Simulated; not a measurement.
# LuNi5, PBE: a self-consistent calculation at fixed positions

Program: an electronic-structure code (development build), plane waves with its own PAW datasets. The cell is strained, with displaced atoms. It was generated, and needn't be a real material.

## Input

Lengths are in Å, energies in eV and positions fractional. Keys for the starting density, mixing and convergence are left out.

```yaml
crystal:
  lattice:
    - [4.691066, 0.021747, 0.10113]
    - [-2.3267, 4.162163, -0.06719]
    - [0.083034, -0.015762, 3.90951]
  atoms:
    - { symbol: Lu, position: [0.985882, 0.956761, 0.96088] }
    - { symbol: Ni, position: [0.47415, 0.956445, 0.458855] }
    - { symbol: Ni, position: [0.474525, 0.470536, 0.529443] }
    - { symbol: Ni, position: [0.998845, 0.497123, 0.553927] }
    - { symbol: Ni, position: [0.305916, 0.631142, 0.03894] }
    - { symbol: Ni, position: [0.679562, 0.363871, 0.040328] }
kpoints:
  mp_grid: { grid: [5, 4, 5], shift: [0.5, 0.0, 0.5] }
magnetization:
  spin_polarized: false
scf:
  occupations: { method: fermi_dirac }
  lower_state_search: "off"
hamiltonian:
  pseudopotentials: { kind: paw }
  xc: pbe
basis:
  ecutwfc: 420
```

## Result

- Free energy: -43932.0031 eV per cell, -7322.0005 eV per atom (its zero depends on the PAW datasets)
- Energy extrapolated to zero smearing: -43931.8775 eV per cell
- Valence electrons: 115
- k-points at the start of the run: 51
- Spin: not polarised

Electrons near each atom are the smooth valence density's integral over a sphere (radii in Å: Lu 1.40, Ni 1.38). The spheres may overlap, only waves up to 11 Å⁻¹ are summed, and the values aren't ionic charges.

| Atom | Electrons |
|---|---|
| Lu 1 | 23.06 |
| Ni 2 | 18.10 |
| Ni 3 | 18.12 |
| Ni 4 | 18.19 |
| Ni 5 | 18.25 |
| Ni 6 | 18.10 |

Long-wave Fourier components of the smooth valence density, as its integral over the cell times exp(-iG·r), in electrons:

| h k l | d, Å | Re | Im |
|---|---|---|---|
| 0 1 0 | 4.173 | -17.0 | 6.16 |
| 1 0 0 | 4.104 | -6.92 | -3.59 |
| 1 -1 0 | 4.071 | -8.77 | -2.56 |
| 0 0 1 | 3.907 | 4.64 | 1.27 |
| 1 -1 1 | 2.879 | 18.2 | 3.72 |
| 1 0 1 | 2.878 | 18.8 | 17.1 |
| 0 1 -1 | 2.864 | 11.2 | 5.07 |
| 0 1 1 | 2.840 | 11.5 | 1.44 |
| 1 0 -1 | 2.784 | 19.5 | -6.81 |
| 1 -1 -1 | 2.762 | 15.8 | -12.5 |
| 1 1 0 | 2.402 | 24.8 | 5.24 |
| 1 -2 0 | 2.382 | 25.1 | 0.56 |
| 2 -1 0 | 2.344 | 26.2 | -0.52 |
| 0 2 0 | 2.086 | 38.9 | 16.6 |

This state isn't known to be the ground state.
